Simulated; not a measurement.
# Se3As2, PBE: a self-consistent calculation at fixed positions

Program: an electronic-structure code (development build), plane waves with its own PAW datasets. The cell is a known structure type with other elements put in, then strained and with its atoms displaced. It was generated, and needn't be a real material.

## Input

Lengths are in Å, energies in eV and positions fractional. Keys for the starting density, mixing and convergence are left out.

```yaml
crystal:
  lattice:
    - [2.380589, 4.033063, 0.089266]
    - [-2.245834, 3.955262, 0.051223]
    - [0.060116, 0.128173, 7.293514]
  atoms:
    - { symbol: Se, position: [0.941022, 0.009678, 0.986497] }
    - { symbol: As, position: [0.23901, 0.415153, 0.249174] }
    - { symbol: As, position: [0.694055, 0.711153, 0.732877] }
    - { symbol: Se, position: [0.338915, 0.334114, 0.633542] }
    - { symbol: Se, position: [0.663738, 0.659802, 0.35655] }
kpoints:
  mp_grid: { grid: [5, 5, 3], shift: [0.0, 0.0, 0.0] }
magnetization:
  spin_polarized: false
scf:
  occupations: { method: fermi_dirac, width: 0.0704 }
  lower_state_search: "off"
hamiltonian:
  pseudopotentials: { kind: paw }
  xc: pbe
basis:
  ecutwfc: 420
```

## Result

- Free energy: -26118.1141 eV per cell, -5223.6228 eV per atom (its zero depends on the PAW datasets)
- Energy extrapolated to zero smearing: -26118.0977 eV per cell
- Valence electrons: 78
- k-points at the start of the run: 38
- Spin: not polarised

Electrons near each atom are the smooth valence density's integral over a sphere (radii in Å: Se 1.40, As 1.40). The spheres may overlap, only waves up to 11 Å⁻¹ are summed, and the values aren't ionic charges.

| Atom | Electrons |
|---|---|
| Se 1 | 14.68 |
| As 2 | 13.58 |
| As 3 | 13.59 |
| Se 4 | 14.84 |
| Se 5 | 14.88 |

Long-wave Fourier components of the smooth valence density, as its integral over the cell times exp(-iG·r), in electrons:

| h k l | d, Å | Re | Im |
|---|---|---|---|
| 0 0 1 | 7.290 | -5.64 | 0.58 |
| 1 0 0 | 4.060 | -4.67 | 4.04 |
| 1 1 0 | 3.991 | -15.5 | 6.76 |
| 0 1 0 | 3.945 | -13.2 | 4.27 |
| 0 0 2 | 3.645 | -14.0 | -0.66 |
| 1 0 1 | 3.595 | 13.8 | 0.14 |
| 1 1 1 | 3.553 | 17.9 | 2.18 |
| 1 0 -1 | 3.501 | 25.2 | 6.90 |
| 0 1 1 | 3.475 | 19.5 | 7.03 |
| 0 1 -1 | 3.464 | 20.4 | -9.39 |
| 1 1 -1 | 3.450 | 20.5 | 5.61 |
| 1 0 2 | 2.756 | -2.33 | 5.91 |
| 1 1 2 | 2.739 | 40.2 | 5.23 |
| 0 1 2 | 2.682 | 6.80 | -3.64 |

This state isn't known to be the ground state.
